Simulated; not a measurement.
# O2Rb2Pb, a composed functional: a self-consistent calculation at fixed positions

Program: an electronic-structure code (development build), plane waves with its own PAW datasets. The cell is a crystal's, with a point defect. It was generated, and needn't be a real material.

## Input

Lengths are in Å, energies in eV and positions fractional. Keys for the starting density, mixing and convergence are left out.

```yaml
crystal:
  lattice:
    - [0.022361, 4.270709, 0.021094]
    - [4.236628, 0.022361, 0.062438]
    - [2.022231, 2.110297, -7.368844]
  atoms:
    - { symbol: O, position: [0.137334, 0.143477, 0.733003] }
    - { symbol: O, position: [0.874692, 0.868017, 0.270655] }
    - { symbol: Rb, position: [0.334224, 0.342394, 0.325423] }
    - { symbol: Rb, position: [0.671173, 0.67805, 0.676932] }
    - { symbol: Pb, position: [0.993999, 0.989888, 0.998859] }
kpoints:
  mp_grid: { grid: [5, 5, 3], shift: [0.0, 0.0, 0.0] }
magnetization:
  spin_polarized: false
scf:
  occupations: { method: fermi_dirac }
  lower_state_search: "off"
hamiltonian:
  pseudopotentials: { kind: paw }
  xc:
    exchange: { pbe: { weight: 1.0, kappa: 1.128, mu: 0.151 } }
    correlation: { pbe: { weight: 1.0, beta: 0.0516 } }
basis:
  ecutwfc: 420
```

## Result

- Free energy: -19396.7109 eV per cell, -3879.3422 eV per atom (its zero depends on the PAW datasets)
- Energy extrapolated to zero smearing: -19396.6700 eV per cell
- Valence electrons: 44
- k-points at the start of the run: 38
- Spin: not polarised

Electrons near each atom are the smooth valence density's integral over a sphere (radii in Å: O 0.95, Rb 1.40, Pb 1.40). The spheres may overlap, only waves up to 11 Å⁻¹ are summed, and the values aren't ionic charges.

| Atom | Electrons |
|---|---|
| O 1 | 5.58 |
| O 2 | 5.55 |
| Rb 3 | 7.47 |
| Rb 4 | 7.47 |
| Pb 5 | 12.27 |

Long-wave Fourier components of the smooth valence density, as its integral over the cell times exp(-iG·r), in electrons:

| h k l | d, Å | Re | Im |
|---|---|---|---|
| 0 0 1 | 7.408 | 4.07 | 0.14 |
| 1 0 0 | 4.114 | 11.2 | 0.21 |
| 0 1 0 | 4.104 | 10.8 | 0.76 |
| 1 0 1 | 4.093 | 10.1 | 0.27 |
| 0 1 1 | 4.041 | 10.4 | 0.81 |
| 0 0 2 | 3.704 | -7.34 | 0.45 |
| 0 1 -1 | 3.262 | 9.24 | 0.17 |
| 1 0 -1 | 3.246 | 9.43 | 0.40 |
| 1 0 2 | 3.215 | 9.04 | 0.64 |
| 0 1 2 | 3.170 | 9.05 | 0.40 |
| 1 1 1 | 3.023 | 24.9 | -0.70 |
| 1 -1 0 | 2.992 | 24.8 | 0.18 |
| 1 1 0 | 2.826 | 1.89 | 1.12 |
| 1 -1 1 | 2.788 | 2.10 | -0.24 |

This state isn't known to be the ground state.
